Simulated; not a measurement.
# Mg2Si2Ce, PBE: a self-consistent calculation at fixed positions

Program: an electronic-structure code (development build), plane waves with its own PAW datasets. The cell matches entry 1528260 of the Crystallography Open Database, at 1.038 times its volume per atom.

## Input

Lengths are in Å, energies in eV and positions fractional. Keys for the starting density, mixing and convergence are left out.

```yaml
crystal:
  lattice:
    - [4.303326, 0.0, 0.0]
    - [0.0, 4.303326, 0.0]
    - [0.0, 0.0, 5.837335]
  atoms:
    - { symbol: Mg, position: [0.0, 0.5, 0.5] }
    - { symbol: Mg, position: [0.5, 0.0, 0.5] }
    - { symbol: Si, position: [0.5, 0.5, 0.24] }
    - { symbol: Si, position: [0.5, 0.5, 0.76] }
    - { symbol: Ce, position: [0.0, 0.0, 0.0] }
kpoints:
  mp_grid: { grid: [4, 4, 3], shift: [0.5, 0.5, 0.0] }
magnetization:
  spin_polarized: false
scf:
  occupations: { method: fermi_dirac }
  lower_state_search: "off"
hamiltonian:
  pseudopotentials: { kind: paw }
  xc: pbe
basis:
  ecutwfc: 420
```

## Result

- Free energy: -11696.3798 eV per cell, -2339.2760 eV per atom (its zero depends on the PAW datasets)
- Energy extrapolated to zero smearing: -11696.2437 eV per cell
- Valence electrons: 40
- k-points at the start of the run: 6
- Spin: not polarised

Electrons near each atom are the smooth valence density's integral over a sphere (radii in Å: Mg 1.40, Si 1.40, Ce 1.40). The spheres may overlap, only waves up to 11 Å⁻¹ are summed, and the values aren't ionic charges.

| Atom | Electrons |
|---|---|
| Mg 1 | 9.15 |
| Mg 2 | 9.15 |
| Si 3 | 3.28 |
| Si 4 | 3.28 |
| Ce 5 | 9.24 |

Long-wave Fourier components of the smooth valence density, as its integral over the cell times exp(-iG·r), in electrons:

| h k l | d, Å | Re | Im |
|---|---|---|---|
| 0 0 1 | 5.837 | -8.37 | 0.00 |
| 0 1 0 | 4.303 | 2.77 | 0.00 |
| 1 0 0 | 4.303 | 2.77 | 0.00 |
| 0 1 1 | 3.464 | 5.46 | 0.00 |
| 0 1 -1 | 3.464 | 5.46 | 0.00 |
| 1 0 1 | 3.464 | 5.46 | 0.00 |
| 1 0 -1 | 3.464 | 5.46 | 0.00 |
| 1 1 0 | 3.043 | -7.47 | 0.00 |
| 1 -1 0 | 3.043 | -7.47 | 0.00 |
| 0 0 2 | 2.919 | 16.2 | 0.00 |
| 1 1 1 | 2.698 | 17.3 | 0.00 |
| 1 1 -1 | 2.698 | 17.3 | 0.00 |
| 1 -1 1 | 2.698 | 17.3 | 0.00 |
| 1 -1 -1 | 2.698 | 17.3 | 0.00 |

This state isn't known to be the ground state.
